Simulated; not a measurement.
# Ca5Se3H2I2, PBE: a self-consistent calculation at fixed positions

Program: an electronic-structure code (development build), plane waves with its own PAW datasets. The cell is a stack of two films. It was generated, and needn't be a real material.

## Input

Lengths are in Å, energies in eV and positions fractional. Keys for the starting density, mixing and convergence are left out.

```yaml
crystal:
  lattice:
    - [4.121192, 0.019905, 0.007945]
    - [0.019905, 4.09593, -0.009121]
    - [0.035926, -0.041247, 18.600847]
  atoms:
    - { symbol: Ca, position: [0.555801, 0.962289, 0.077235] }
    - { symbol: Ca, position: [0.029856, 0.404765, 0.248811] }
    - { symbol: Ca, position: [0.552609, 0.94589, 0.402948] }
    - { symbol: Se, position: [0.9948, 0.511453, 0.092918] }
    - { symbol: Se, position: [0.56604, 0.871714, 0.251883] }
    - { symbol: Se, position: [0.049174, 0.452634, 0.406554] }
    - { symbol: Ca, position: [0.811943, 0.851619, 0.946158] }
    - { symbol: Ca, position: [0.325519, 0.282543, 0.793363] }
    - { symbol: H, position: [0.841726, 0.326203, 0.873356] }
    - { symbol: H, position: [0.344142, 0.778973, 0.857549] }
    - { symbol: I, position: [0.821557, 0.833405, 0.715181] }
    - { symbol: I, position: [0.396, 0.302574, 0.56084] }
kpoints:
  mp_grid: { grid: [5, 5, 1], shift: [0.5, 0.5, 0.5] }
magnetization:
  spin_polarized: false
scf:
  occupations: { method: fermi_dirac, width: 0.0163 }
  lower_state_search: "off"
hamiltonian:
  pseudopotentials: { kind: paw }
  xc: pbe
basis:
  ecutwfc: 420
```

## Result

- Free energy: -40561.8313 eV per cell, -3380.1526 eV per atom (its zero depends on the PAW datasets)
- Energy extrapolated to zero smearing: -40561.8271 eV per cell
- Valence electrons: 134
- k-points at the start of the run: 13
- Spin: not polarised

Electrons near each atom are the smooth valence density's integral over a sphere (radii in Å: Ca 1.40, Se 1.40, H 0.66, I 1.40). The spheres may overlap, only waves up to 11 Å⁻¹ are summed, and the values aren't ionic charges.

| Atom | Electrons |
|---|---|
| Ca 1 | 8.59 |
| Ca 2 | 8.50 |
| Ca 3 | 8.46 |
| Se 4 | 15.12 |
| Se 5 | 15.14 |
| Se 6 | 15.08 |
| Ca 7 | 8.40 |
| Ca 8 | 8.36 |
| H 9 | 0.62 |
| H 10 | 0.61 |
| I 11 | 15.12 |
| I 12 | 15.00 |

Long-wave Fourier components of the smooth valence density, as its integral over the cell times exp(-iG·r), in electrons:

| h k l | d, Å | Re | Im |
|---|---|---|---|
| 0 0 1 | 18.601 | -5.54 | -16.5 |
| 0 0 2 | 9.300 | -8.11 | -4.07 |
| 0 0 3 | 6.200 | 3.18 | -17.6 |
| 0 0 4 | 4.650 | 6.05 | -5.74 |
| 1 0 0 | 4.121 | 2.05 | 9.08 |
| 0 1 0 | 4.096 | -4.07 | 4.46 |
| 1 0 1 | 4.027 | 9.97 | 10.1 |
| 1 0 -1 | 4.020 | 9.90 | 15.4 |
| 0 1 -1 | 4.004 | 1.37 | 6.95 |
| 0 1 1 | 3.996 | 9.81 | 23.5 |
| 1 0 2 | 3.773 | 4.04 | -5.50 |
| 1 0 -2 | 3.762 | -0.67 | -11.1 |
| 0 1 -2 | 3.755 | -10.7 | -15.8 |
| 0 1 2 | 3.742 | -11.3 | -9.95 |

This state isn't known to be the ground state.
